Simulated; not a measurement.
# Co3S2Ge2, LDA +U with spin-orbit coupling: a self-consistent calculation at fixed positions

Program: an electronic-structure code (development build), plane waves with its own PAW datasets. The cell is a known structure type with other elements put in, then strained and with its atoms displaced. It was generated, and needn't be a real material.

## Input

Lengths are in Å, energies in eV and positions fractional. Keys for the starting density, mixing and convergence are left out.

```yaml
crystal:
  lattice:
    - [2.531875, 4.388407, -0.000817]
    - [-2.534375, 4.389851, 0.000981]
    - [-0.000635, -2.926005, 4.146018]
  atoms:
    - { symbol: Co, position: [0.007082, 0.964706, 0.490871], spin: 3, spin_axis: [-0.00013, -0.5766, 0.81702] }
    - { symbol: Co, position: [0.523922, 0.971089, 0.502346], spin: 3, spin_axis: [-0.00013, -0.5766, 0.81702] }
    - { symbol: Co, position: [0.000189, 0.499135, 0.482614], spin: 3, spin_axis: [-0.00013, -0.5766, 0.81702] }
    - { symbol: S, position: [0.290843, 0.291402, 0.841539] }
    - { symbol: S, position: [0.694517, 0.733815, 0.123386] }
    - { symbol: Ge, position: [0.528641, 0.503805, 0.509453] }
    - { symbol: Ge, position: [0.993717, 0.975653, 0.998325] }
kpoints:
  mp_grid: { grid: [4, 4, 4], shift: [0.0, 0.0, 0.5] }
magnetization:
  noncollinear: true
  spin_orbit: true
scf:
  occupations: { method: fermi_dirac, width: 0.0539 }
hamiltonian:
  pseudopotentials: { kind: paw_fr }
  xc: lda
  hubbard:
    projectors: all-electron-ortho-atomic
    sites: [{ species: Co, l: d, u_eff: 1.21 }]
basis:
  ecutwfc: 420
```

## Result

- Free energy: -25359.2781 eV per cell, -3622.7540 eV per atom (its zero depends on the PAW datasets)
- Energy extrapolated to zero smearing: -25359.2606 eV per cell
- Valence electrons: 91
- k-points at the start of the run: 64
- Spin: spinor wavefunctions
- Total spin moment of the cell: about (-0.3, -0.7, 0.0) μB

Electrons near each atom are the smooth valence density's integral over a sphere (radii in Å: Co 1.39, S 1.32, Ge 1.40). The spheres may overlap, only waves up to 11 Å⁻¹ are summed, and the values aren't ionic charges. The spin moments are the program's own, under a smooth weight round each atom that overlaps its neighbours', so an atom can show some of a neighbour's spin and they needn't add up to the total.

| Atom | Electrons | Spin moment (x, y, z), μB |
|---|---|---|
| Co 1 | 17.56 | -0.11, -0.23, 0.01 |
| Co 2 | 17.67 | -0.10, -0.21, 0.01 |
| Co 3 | 17.55 | -0.11, -0.23, 0.01 |
| S 4 | 5.75 | -0.01, -0.02, 0.00 |
| S 5 | 5.91 | -0.01, -0.03, 0.00 |
| Ge 6 | 13.04 | 0.00, 0.00, 0.00 |
| Ge 7 | 12.97 | 0.00, 0.01, 0.00 |

Eigenvalues of the Hubbard occupation matrices (spin and orbital together):

- Co 1 3d: 0.62 0.69 0.70 0.78 0.82 0.82 0.86 0.88 0.93 0.94
- Co 2 3d: 0.63 0.69 0.70 0.79 0.82 0.83 0.86 0.88 0.92 0.93
- Co 3 3d: 0.62 0.69 0.69 0.78 0.81 0.82 0.86 0.88 0.93 0.94

Long-wave Fourier components of the smooth valence density, as its integral over the cell times exp(-iG·r), in electrons:

| h k l | d, Å | Re | Im |
|---|---|---|---|
| 0 0 1 | 4.146 | -38.3 | -0.86 |
| 0 1 0 | 4.140 | 12.3 | 7.77 |
| 1 1 -1 | 4.139 | 12.8 | 1.29 |
| 1 0 0 | 4.136 | 12.4 | 3.84 |
| 1 1 0 | 3.586 | 0.92 | 2.02 |
| 1 0 -1 | 3.586 | 1.23 | 0.46 |
| 0 1 -1 | 3.585 | 1.97 | -3.45 |
| 0 1 1 | 2.538 | 8.65 | -3.07 |
| 1 1 -2 | 2.537 | 8.20 | 2.53 |
| 1 0 1 | 2.536 | 7.52 | -4.62 |
| 1 2 -1 | 2.534 | 9.20 | 0.47 |
| 2 1 -1 | 2.533 | 8.79 | -2.08 |
| 1 -1 0 | 2.533 | 9.49 | -1.04 |
| 1 0 -2 | 2.164 | 7.87 | -1.65 |

This state isn't known to be the ground state.
